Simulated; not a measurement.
# O4Ca2Br2Cl2, PBEsol with spin-orbit coupling: a self-consistent calculation at fixed positions

Program: an electronic-structure code (development build), plane waves with its own PAW datasets. The cell is a known structure type with other elements put in, at an estimated volume. It was generated, and needn't be a real material.

## Input

Lengths are in Å, energies in eV and positions fractional. Keys for the starting density, mixing and convergence are left out.

```yaml
crystal:
  lattice:
    - [0.0, 4.164557, 0.0]
    - [5.439055, -2.082278, 0.0]
    - [2.217409, 0.0, -9.214919]
  atoms:
    - { symbol: O, position: [0.6815, 0.363, 0.9461] }
    - { symbol: O, position: [0.3185, 0.637, 0.0539] }
    - { symbol: Ca, position: [0.6079, 0.2158, 0.7065] }
    - { symbol: Ca, position: [0.3921, 0.7842, 0.2935] }
    - { symbol: Br, position: [0.1372, 0.2744, 0.9999] }
    - { symbol: Br, position: [0.8628, 0.7256, 0.0001] }
    - { symbol: Cl, position: [0.3354, 0.6708, 0.6245] }
    - { symbol: Cl, position: [0.6646, 0.3292, 0.3755] }
    - { symbol: O, position: [0.0253, 0.0506, 0.8367] }
    - { symbol: O, position: [0.9747, 0.9494, 0.1633] }
kpoints:
  mp_grid: { grid: [5, 4, 2], shift: [0.0, 0.5, 0.0] }
magnetization:
  noncollinear: true
  spin_orbit: true
scf:
  occupations: { method: fermi_dirac }
hamiltonian:
  pseudopotentials: { kind: paw_fr }
  xc: pbesol
basis:
  ecutwfc: 420
```

## Result

- Free energy: -13423.9383 eV per cell, -1342.3938 eV per atom (its zero depends on the PAW datasets)
- Energy extrapolated to zero smearing: -13423.8696 eV per cell
- Valence electrons: 72
- k-points at the start of the run: 20
- Spin: spinor wavefunctions, with every site's spin moment under 0.01 μB

Electrons near each atom are the smooth valence density's integral over a sphere (radii in Å: O 0.95, Ca 1.40, Br 1.40, Cl 1.28). The spheres may overlap, only waves up to 11 Å⁻¹ are summed, and the values aren't ionic charges.

| Atom | Electrons |
|---|---|
| O 1 | 5.47 |
| O 2 | 5.47 |
| Ca 3 | 8.28 |
| Ca 4 | 8.28 |
| Br 5 | 6.10 |
| Br 6 | 6.10 |
| Cl 7 | 6.16 |
| Cl 8 | 6.16 |
| O 9 | 5.52 |
| O 10 | 5.52 |

Long-wave Fourier components of the smooth valence density, as its integral over the cell times exp(-iG·r), in electrons:

| h k l | d, Å | Re | Im |
|---|---|---|---|
| 0 0 1 | 9.215 | 15.4 | 0.00 |
| 0 1 0 | 5.288 | -0.45 | 0.00 |
| 0 1 1 | 5.134 | 13.2 | 0.00 |
| 0 0 2 | 4.607 | -0.13 | 0.00 |
| 0 1 -1 | 4.183 | -12.1 | 0.00 |
| 0 1 2 | 3.963 | -3.98 | 0.00 |
| 1 0 0 | 3.875 | -4.37 | 0.00 |
| 1 -1 0 | 3.875 | -4.37 | 0.00 |
| 1 -1 -1 | 3.687 | 7.86 | 0.00 |
| 1 0 1 | 3.687 | 7.86 | 0.00 |
| 1 0 -1 | 3.467 | 15.1 | 0.00 |
| 1 -1 1 | 3.467 | 15.1 | 0.00 |
| 0 1 -2 | 3.130 | -19.3 | 0.00 |
| 1 0 2 | 3.099 | -2.39 | 0.00 |

This state isn't known to be the ground state.
